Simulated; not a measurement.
# Fe2C2O6, LDA: a self-consistent calculation at fixed positions

Program: an electronic-structure code (development build), plane waves with its own PAW datasets. The cell matches entry 9014761 of the Crystallography Open Database, at 0.973 times its volume per atom.

## Input

Lengths are in Å, energies in eV and positions fractional. Keys for the starting density, mixing and convergence are left out.

```yaml
crystal:
  lattice:
    - [2.27261016, 1.31208927, 4.70938135]
    - [-2.27261016, 1.31208927, 4.70938135]
    - [0.0, -2.62418845, 4.70938135]
  symmetry: { detect: false, time_reversal: true }
  atoms:
    - { symbol: Fe, position: [0.0, 0.0, 0.0], spin: 4.0 }
    - { symbol: Fe, position: [0.5, 0.5, 0.5], spin: 4.0 }
    - { symbol: C, position: [0.25, 0.25, 0.25] }
    - { symbol: C, position: [0.75, 0.75, 0.75] }
    - { symbol: O, position: [0.5279, 0.9721, 0.25] }
    - { symbol: O, position: [0.25, 0.5279, 0.9721] }
    - { symbol: O, position: [0.9721, 0.25, 0.5279] }
    - { symbol: O, position: [0.4721, 0.0279, 0.75] }
    - { symbol: O, position: [0.75, 0.4721, 0.0279] }
    - { symbol: O, position: [0.0279, 0.75, 0.4721] }
kpoints:
  mp_grid: { grid: [5, 5, 5], shift: [0.5, 0.5, 0.5] }
magnetization:
  spin_polarized: true
scf:
  occupations: { method: fermi_dirac }
  lower_state_search: standard
hamiltonian:
  pseudopotentials: { kind: paw }
  xc: lda
basis:
  ecutwfc: 420
```

## Result

- Free energy: -12653.9632 eV per cell, -1265.3963 eV per atom (its zero depends on the PAW datasets)
- Energy extrapolated to zero smearing: -12653.7992 eV per cell
- Valence electrons: 76
- k-points at the start of the run: 63
- Spin: collinear
- Total spin moment of the cell: about 0.0 μB

Electrons near each atom are the smooth valence density's integral over a sphere (radii in Å: Fe 1.40, C 1.06, O 0.95). The spheres may overlap, only waves up to 11 Å⁻¹ are summed, and the values aren't ionic charges. The spin moments are the program's own, from other spheres that don't overlap.

| Atom | Electrons | Spin moment, μB |
|---|---|---|
| Fe 1 | 15.93 | 3.12 |
| Fe 2 | 15.93 | -3.12 |
| C 3 | 6.27 | 0.00 |
| C 4 | 6.27 | 0.00 |
| O 5 | 6.03 | 0.00 |
| O 6 | 6.03 | 0.00 |
| O 7 | 6.03 | 0.00 |
| O 8 | 6.03 | 0.00 |
| O 9 | 6.03 | 0.00 |
| O 10 | 6.03 | 0.00 |

Long-wave Fourier components of the smooth valence density, as its integral over the cell times exp(-iG·r), in electrons:

| h k l | d, Å | Re | Im |
|---|---|---|---|
| 1 0 1 | 3.438 | 13.5 | 0.00 |
| 0 1 1 | 3.438 | 13.5 | 0.00 |
| 1 1 0 | 3.438 | 13.5 | 0.00 |
| 1 1 2 | 2.629 | 29.7 | 0.00 |
| 2 1 1 | 2.629 | 29.7 | 0.00 |
| 1 2 1 | 2.629 | 29.7 | 0.00 |
| 2 2 2 | 2.355 | -5.51 | 0.00 |
| 1 0 -1 | 2.273 | 12.5 | 0.00 |
| 0 1 -1 | 2.273 | 12.5 | 0.00 |
| 1 -1 0 | 2.273 | 12.5 | 0.00 |
| 0 1 2 | 2.047 | -14.4 | 0.00 |
| 1 0 2 | 2.047 | 14.4 | 0.00 |
| 2 0 1 | 2.047 | -14.4 | 0.00 |
| 0 2 1 | 2.047 | 14.4 | 0.00 |

This state isn't known to be the ground state.
